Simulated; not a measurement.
# PdNiO4, r2SCANh: a self-consistent calculation at fixed positions

Program: an electronic-structure code (development build), plane waves with its own PAW datasets. The cell is a crystal's, with a point defect. It was generated, and needn't be a real material.

## Input

Lengths are in Å, energies in eV and positions fractional. Keys for the starting density, mixing and convergence are left out.

```yaml
crystal:
  lattice:
    - [-2.60636, 0.005286, 2.624936]
    - [2.588052, 0.005557, 2.606627]
    - [0.000271, 5.220952, 0.010844]
  atoms:
    - { symbol: Pd, position: [0.00454, 0.978592, 0.003813], spin: 1.0 }
    - { symbol: Ni, position: [0.508341, 0.500371, 0.501206], spin: 2.0 }
    - { symbol: O, position: [0.990069, 0.482158, 0.247741], spin: 0.0 }
    - { symbol: O, position: [0.488727, 0.976807, 0.742205], spin: 0.0 }
    - { symbol: O, position: [0.006421, 0.504875, 0.740114], spin: 0.0 }
    - { symbol: O, position: [0.517312, 0.001226, 0.267606], spin: 0.0 }
kpoints:
  mp_grid: { grid: [3, 3, 2], shift: [0, 0, 0] }
magnetization:
  spin_polarized: true
scf:
  occupations: { method: fermi_dirac }
hamiltonian:
  pseudopotentials: { kind: paw }
  xc: r2scanh
basis:
  ecutwfc: 500
```

## Result

The hybrid ran on the mesh above. Its free energy and density were then corrected to a 5×5×4 mesh, by adding the change that an r2SCAN run showed between the two meshes.

- Free energy: -15091.4970 eV per cell, -2515.2495 eV per atom (its zero depends on the PAW datasets)
- Valence electrons: 60
- k-points at the start of the run: 10
- Spin: collinear
- Total spin moment of the cell: about 2.5 μB

Electrons near each atom are the smooth valence density's integral over a sphere (radii in Å: Pd 1.40, Ni 1.38, O 0.95). The spheres may overlap, only waves up to 11 Å⁻¹ are summed, and the values aren't ionic charges. The spin moments are the program's own, from other spheres that don't overlap.

| Atom | Electrons | Spin moment, μB |
|---|---|---|
| Pd 1 | 16.85 | -0.72 |
| Ni 2 | 16.99 | 1.95 |
| O 3 | 5.44 | 0.19 |
| O 4 | 5.43 | 0.49 |
| O 5 | 5.44 | 0.50 |
| O 6 | 5.44 | 0.35 |

Long-wave Fourier components of the smooth valence density, as its integral over the cell times exp(-iG·r), in electrons:

| h k l | d, Å | Re | Im |
|---|---|---|---|
| 0 0 1 | 5.221 | -1.93 | -0.23 |
| 1 0 0 | 3.699 | -1.42 | 0.68 |
| 0 1 0 | 3.673 | -1.62 | 2.06 |
| 1 0 1 | 3.022 | 26.5 | -1.46 |
| 1 0 -1 | 3.014 | 24.1 | -0.64 |
| 0 1 1 | 3.008 | 22.9 | 1.03 |
| 0 1 -1 | 3.000 | 25.4 | 1.86 |
| 1 1 0 | 2.616 | 6.91 | -0.41 |
| 0 0 2 | 2.611 | 6.90 | -0.80 |
| 1 -1 0 | 2.597 | 6.67 | -1.34 |
| 1 1 1 | 2.342 | -1.57 | 1.45 |
| 1 1 -1 | 2.335 | -2.24 | 1.69 |
| 1 -1 -1 | 2.325 | -2.17 | -0.79 |
| 1 -1 1 | 2.325 | -1.82 | -1.08 |

This state isn't known to be the ground state.
